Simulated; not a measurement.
# Cu2O4Rb2, PBE: a self-consistent calculation at fixed positions

Program: an electronic-structure code (development build), plane waves with its own PAW datasets. The cell is strained, with displaced atoms. It was generated, and needn't be a real material.

## Input

Lengths are in Å, energies in eV and positions fractional. Keys for the starting density, mixing and convergence are left out.

```yaml
crystal:
  lattice:
    - [4.799522, 0.007931, 0.001665]
    - [2.389789, -5.997929, -0.021443]
    - [-0.001891, -0.020125, -5.391205]
  atoms:
    - { symbol: Cu, position: [0.966612, 0.980847, 0.799666] }
    - { symbol: Cu, position: [0.03751, 0.985651, 0.190139] }
    - { symbol: O, position: [0.099526, 0.768474, 0.024533] }
    - { symbol: O, position: [0.884581, 0.223983, 0.463242] }
    - { symbol: O, position: [0.872516, 0.188257, 0.014666] }
    - { symbol: O, position: [0.096128, 0.777124, 0.500883] }
    - { symbol: Rb, position: [0.36727, 0.351314, 0.778486] }
    - { symbol: Rb, position: [0.676844, 0.589289, 0.288906] }
kpoints:
  mp_grid: { grid: [4, 3, 4], shift: [0.0, 0.5, 0.0] }
magnetization:
  spin_polarized: false
scf:
  occupations: { method: fermi_dirac }
  lower_state_search: "off"
hamiltonian:
  pseudopotentials: { kind: paw }
  xc: pbe
basis:
  ecutwfc: 420
```

## Result

- Free energy: -22047.7273 eV per cell, -2755.9659 eV per atom (its zero depends on the PAW datasets)
- Energy extrapolated to zero smearing: -22047.6592 eV per cell
- Valence electrons: 80
- k-points at the start of the run: 26
- Spin: not polarised

Electrons near each atom are the smooth valence density's integral over a sphere (radii in Å: Cu 1.40, O 0.95, Rb 1.40). The spheres may overlap, only waves up to 11 Å⁻¹ are summed, and the values aren't ionic charges.

| Atom | Electrons |
|---|---|
| Cu 1 | 19.85 |
| Cu 2 | 21.05 |
| O 3 | 5.83 |
| O 4 | 5.46 |
| O 5 | 5.94 |
| O 6 | 5.48 |
| Rb 7 | 7.49 |
| Rb 8 | 7.56 |

Long-wave Fourier components of the smooth valence density, as the integral over the cell of the density times exp(-iG·r), in electrons:

| h k l | d, Å | Re | Im |
|---|---|---|---|
| 0 1 0 | 6.002 | 29.1 | 2.13 |
| 0 0 1 | 5.391 | 11.0 | -2.17 |
| 1 0 0 | 4.462 | 41.9 | 1.77 |
| 1 1 0 | 4.451 | 46.5 | 5.27 |
| 0 1 1 | 4.026 | 18.2 | 1.00 |
| 0 1 -1 | 3.996 | 6.06 | -1.46 |
| 1 0 -1 | 3.443 | 7.44 | 0.61 |
| 1 1 1 | 3.436 | -5.96 | 1.52 |
| 1 0 1 | 3.431 | 11.9 | -4.08 |
| 1 1 -1 | 3.429 | 27.1 | 6.41 |
| 1 -1 0 | 3.078 | 27.8 | -6.06 |
| 1 2 0 | 3.068 | 26.3 | 5.70 |
| 0 2 0 | 3.001 | 12.5 | 4.13 |
| 0 0 2 | 2.696 | -11.6 | 1.40 |

This state isn't known to be the ground state.
